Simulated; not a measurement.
# Ga4Na, PBE: a self-consistent calculation at fixed positions

Program: an electronic-structure code (development build), plane waves with its own PAW datasets. The cell is disordered. It was generated, and needn't be a real material.

## Input

Lengths are in Å, energies in eV and positions fractional. Keys for the starting density, mixing and convergence are left out.

```yaml
crystal:
  lattice:
    - [4.465681, 0.577982, -0.297714]
    - [-0.811131, 4.410728, 0.30674]
    - [-0.407717, -0.251696, 5.204348]
  atoms:
    - { symbol: Ga, position: [0.94484, 0.738676, 0.909051] }
    - { symbol: Ga, position: [0.809716, 0.241379, 0.651978] }
    - { symbol: Na, position: [0.504738, 0.24234, 0.112609] }
    - { symbol: Ga, position: [0.847342, 0.754453, 0.392655] }
    - { symbol: Ga, position: [0.385313, 0.632038, 0.646355] }
kpoints:
  mp_grid: { grid: [4, 4, 4], shift: [0.5, 0.5, 0.0] }
magnetization:
  spin_polarized: false
scf:
  occupations: { method: fermi_dirac, width: 0.0381 }
  lower_state_search: "off"
hamiltonian:
  pseudopotentials: { kind: paw }
  xc: pbe
basis:
  ecutwfc: 420
```

## Result

- Free energy: -16617.6819 eV per cell, -3323.5364 eV per atom (its zero depends on the PAW datasets)
- Energy extrapolated to zero smearing: -16617.6736 eV per cell
- Valence electrons: 61
- k-points at the start of the run: 32
- Spin: not polarised

Electrons near each atom are the smooth valence density's integral over a sphere (radii in Å: Ga 1.40, Na 1.40). The spheres may overlap, only waves up to 11 Å⁻¹ are summed, and the values aren't ionic charges.

| Atom | Electrons |
|---|---|
| Ga 1 | 12.06 |
| Ga 2 | 12.09 |
| Na 3 | 8.32 |
| Ga 4 | 12.11 |
| Ga 5 | 12.03 |

Long-wave Fourier components of the smooth valence density, as its integral over the cell times exp(-iG·r), in electrons:

| h k l | d, Å | Re | Im |
|---|---|---|---|
| 0 0 1 | 5.166 | -6.66 | 12.1 |
| 0 1 0 | 4.486 | -6.80 | 11.2 |
| 1 0 0 | 4.456 | 4.59 | 15.6 |
| 1 0 -1 | 3.651 | -0.66 | -7.86 |
| 0 1 1 | 3.433 | 1.68 | -8.97 |
| 0 1 -1 | 3.344 | 4.51 | 2.05 |
| 1 -1 0 | 3.248 | 1.48 | -7.70 |
| 1 0 1 | 3.152 | 1.37 | -1.41 |
| 1 1 0 | 3.081 | 6.74 | 16.7 |
| 1 -1 -1 | 2.922 | 13.2 | -6.42 |
| 1 1 -1 | 2.749 | -13.6 | -6.40 |
| 1 -1 1 | 2.605 | -11.6 | -23.8 |
| 0 0 2 | 2.583 | 1.29 | -6.22 |
| 1 1 1 | 2.554 | -1.34 | 24.6 |

This state isn't known to be the ground state.
